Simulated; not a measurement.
# P2B2, r2SCAN: a self-consistent calculation at fixed positions

Program: an electronic-structure code (development build), plane waves with its own PAW datasets. The cell is strained, with displaced atoms. It was generated, and needn't be a real material.

## Input

Lengths are in Å, energies in eV and positions fractional. Keys for the starting density, mixing and convergence are left out.

```yaml
crystal:
  lattice:
    - [-4.450908, 2.216858, 2.194392]
    - [2.238703, -0.000716, 2.221606]
    - [2.249642, 2.276889, -0.011655]
  atoms:
    - { symbol: P, position: [0.131452, 0.389378, 0.390736] }
    - { symbol: P, position: [0.633908, 0.892601, 0.867689] }
    - { symbol: B, position: [0.994812, 0.017611, 0.003955] }
    - { symbol: B, position: [0.498598, 0.488159, 0.493377] }
kpoints:
  mp_grid: { grid: [4, 7, 7], shift: [0.0, 0.5, 0.5] }
magnetization:
  spin_polarized: false
scf:
  occupations: { method: fermi_dirac }
  lower_state_search: "off"
hamiltonian:
  pseudopotentials: { kind: paw }
  xc: r2scan
basis:
  ecutwfc: 500
```

## Result

- Free energy: -1833.1466 eV per cell, -458.2867 eV per atom (its zero depends on the PAW datasets)
- Energy extrapolated to zero smearing: -1833.1466 eV per cell
- Valence electrons: 16
- k-points at the start of the run: 99
- Spin: not polarised

Electrons near each atom are the smooth valence density's integral over a sphere (radii in Å: P 1.39, B 1.15). The spheres may overlap, only waves up to 11 Å⁻¹ are summed, and the values aren't ionic charges.

| Atom | Electrons |
|---|---|
| P 1 | 5.31 |
| P 2 | 5.36 |
| B 3 | 3.44 |
| B 4 | 3.41 |

Long-wave Fourier components of the smooth valence density, as its integral over the cell times exp(-iG·r), in electrons:

| h k l | d, Å | Re | Im |
|---|---|---|---|
| 1 0 0 | 5.116 | 0.04 | 0.09 |
| 0 0 1 | 2.739 | -0.13 | 0.07 |
| 1 -1 -1 | 2.705 | 0.13 | 0.21 |
| 0 1 0 | 2.691 | 0.02 | -0.25 |
| 1 0 -1 | 2.604 | 2.44 | 2.54 |
| 1 -1 0 | 2.588 | 2.22 | 2.56 |
| 0 1 1 | 2.586 | 2.63 | 2.40 |
| 2 0 0 | 2.558 | 2.08 | -2.28 |
| 1 0 1 | 2.262 | 0.13 | 0.16 |
| 2 -1 -1 | 2.235 | 0.13 | 0.05 |
| 1 1 0 | 2.217 | 0.17 | 0.22 |
| 2 -1 0 | 2.054 | -0.01 | 0.16 |
| 2 0 -1 | 2.050 | -0.06 | 0.14 |
| 1 1 1 | 2.047 | 0.03 | -0.18 |

This state isn't known to be the ground state.
